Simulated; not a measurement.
# O7In2Ge2, PBE: a self-consistent calculation at fixed positions

Program: an electronic-structure code (development build), plane waves with its own PAW datasets. The cell matches entry 1530944 of the Crystallography Open Database, at 1.004 times its volume per atom.

## Input

Lengths are in Å, energies in eV and positions fractional. Keys for the starting density, mixing and convergence are left out.

```yaml
crystal:
  lattice:
    - [-3.29924, 0.0, 4.365611]
    - [1.022164, -4.80888, 0.0]
    - [3.29924, 0.0, 4.365611]
  atoms:
    - { symbol: O, position: [0.0, 0.0, 0.0] }
    - { symbol: O, position: [0.59, 0.782, 0.41] }
    - { symbol: O, position: [0.41, 0.218, 0.59] }
    - { symbol: O, position: [0.922, 0.289, 0.402] }
    - { symbol: O, position: [0.402, 0.711, 0.922] }
    - { symbol: O, position: [0.078, 0.711, 0.598] }
    - { symbol: O, position: [0.598, 0.289, 0.078] }
    - { symbol: In, position: [0.307, 0.5, 0.307] }
    - { symbol: In, position: [0.693, 0.5, 0.693] }
    - { symbol: Ge, position: [0.768, 0.092, 0.232] }
    - { symbol: Ge, position: [0.232, 0.908, 0.768] }
kpoints:
  mp_grid: { grid: [4, 4, 4], shift: [0.0, 0.0, 0.0] }
magnetization:
  spin_polarized: false
scf:
  occupations: { method: fermi_dirac }
  lower_state_search: "off"
hamiltonian:
  pseudopotentials: { kind: paw }
  xc: pbe
basis:
  ecutwfc: 420
```

## Result

- Free energy: -23757.3762 eV per cell, -2159.7615 eV per atom (its zero depends on the PAW datasets)
- Energy extrapolated to zero smearing: -23757.3762 eV per cell
- Valence electrons: 96
- k-points at the start of the run: 24
- Spin: not polarised

Electrons near each atom are the smooth valence density's integral over a sphere (radii in Å: O 0.95, In 1.40, Ge 1.40). The spheres may overlap, only waves up to 11 Å⁻¹ are summed, and the values aren't ionic charges.

| Atom | Electrons |
|---|---|
| O 1 | 5.97 |
| O 2 | 5.82 |
| O 3 | 5.82 |
| O 4 | 5.81 |
| O 5 | 5.81 |
| O 6 | 5.81 |
| O 7 | 5.81 |
| In 8 | 11.57 |
| In 9 | 11.57 |
| Ge 10 | 15.52 |
| Ge 11 | 15.52 |

Long-wave Fourier components of the smooth valence density, as its integral over the cell times exp(-iG·r), in electrons:

| h k l | d, Å | Re | Im |
|---|---|---|---|
| 0 0 1 | 5.190 | -7.66 | 0.00 |
| 1 0 0 | 5.190 | -7.66 | 0.00 |
| 0 1 0 | 4.809 | 1.66 | 0.00 |
| 1 0 1 | 4.366 | 14.4 | 0.00 |
| 0 1 1 | 3.864 | -5.05 | 0.00 |
| 1 -1 0 | 3.864 | -5.05 | 0.00 |
| 0 1 -1 | 3.266 | 25.9 | 0.00 |
| 1 1 0 | 3.266 | 25.9 | 0.00 |
| 1 1 1 | 3.232 | 37.1 | 0.00 |
| 1 -1 1 | 3.232 | 37.1 | 0.00 |
| 1 0 -1 | 3.227 | -13.4 | 0.00 |
| 1 -1 -1 | 2.982 | -33.1 | 0.00 |
| 1 0 2 | 2.653 | 9.99 | 0.00 |
| 2 0 1 | 2.653 | 9.99 | 0.00 |

This state isn't known to be the ground state.
